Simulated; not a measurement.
# P2Si7VCs, a composed functional: a self-consistent calculation at fixed positions

Program: an electronic-structure code (development build), plane waves with its own PAW datasets. The cell is a known structure type with other elements put in, then strained and with its atoms displaced. It was generated, and needn't be a real material.

## Input

Lengths are in Å, energies in eV and positions fractional. Keys for the starting density, mixing and convergence are left out.

```yaml
crystal:
  lattice:
    - [4.134095, 4.620485, 0.065233]
    - [4.099458, -4.589184, 0.142686]
    - [0.754361, 0.057682, -6.454933]
  atoms:
    - { symbol: P, position: [0.930604, 0.673683, 0.568915] }
    - { symbol: P, position: [0.328465, 0.055345, 0.405317] }
    - { symbol: Si, position: [0.683897, 0.634634, 0.781199] }
    - { symbol: Si, position: [0.388919, 0.340831, 0.211363] }
    - { symbol: Si, position: [0.863173, 0.522374, 0.347345] }
    - { symbol: Si, position: [0.475731, 0.144829, 0.704203] }
    - { symbol: Si, position: [0.176415, 0.563068, 0.723996] }
    - { symbol: Si, position: [0.453631, 0.811656, 0.267721] }
    - { symbol: Si, position: [0.000406, 0.978119, 0.501654] }
    - { symbol: V, position: [0.495624, 0.488505, 0.488858] }
    - { symbol: Cs, position: [0.892573, 0.082399, 0.003199] }
kpoints:
  mp_grid: { grid: [3, 3, 3], shift: [0.0, 0.0, 0.0] }
magnetization:
  spin_polarized: false
scf:
  occupations: { method: tetrahedron }
  lower_state_search: "off"
hamiltonian:
  pseudopotentials: { kind: paw }
  xc:
    exchange: { pbe: { weight: 1.0, kappa: 0.577, mu: 0.2694 } }
    correlation: { pbe: { weight: 1.0, beta: 0.0849 } }
basis:
  ecutwfc: 420
```

## Result

- Free energy: -14600.1329 eV per cell, -1327.2848 eV per atom (its zero depends on the PAW datasets)
- Valence electrons: 60
- k-points at the start of the run: 14
- Spin: not polarised

Electrons near each atom are the smooth valence density's integral over a sphere (radii in Å: P 1.39, Si 1.40, V 1.40, Cs 1.40). The spheres may overlap, only waves up to 11 Å⁻¹ are summed, and the values aren't ionic charges.

| Atom | Electrons |
|---|---|
| P 1 | 6.22 |
| P 2 | 5.47 |
| Si 3 | 3.50 |
| Si 4 | 3.54 |
| Si 5 | 3.82 |
| Si 6 | 3.09 |
| Si 7 | 3.32 |
| Si 8 | 3.48 |
| Si 9 | 3.95 |
| V 10 | 12.70 |
| Cs 11 | 6.72 |

Long-wave Fourier components of the smooth valence density, as its integral over the cell times exp(-iG·r), in electrons:

| h k l | d, Å | Re | Im |
|---|---|---|---|
| 0 0 1 | 6.471 | -16.9 | -1.06 |
| 1 0 0 | 6.142 | -7.63 | 1.17 |
| 0 1 0 | 6.107 | -7.23 | 0.15 |
| 1 0 1 | 4.643 | 7.73 | 7.71 |
| 1 -1 0 | 4.604 | 13.1 | -4.26 |
| 0 1 1 | 4.572 | 10.0 | -5.74 |
| 0 1 -1 | 4.322 | 14.2 | -2.38 |
| 1 0 -1 | 4.288 | 12.3 | 0.85 |
| 1 1 0 | 4.101 | 7.90 | 2.09 |
| 1 -1 1 | 3.782 | -7.34 | 9.28 |
| 1 -1 -1 | 3.722 | -7.73 | 10.6 |
| 1 1 1 | 3.616 | -6.46 | -1.31 |
| 1 1 -1 | 3.330 | -0.08 | 0.66 |
| 0 0 2 | 3.236 | 9.54 | 1.74 |

This state isn't known to be the ground state.
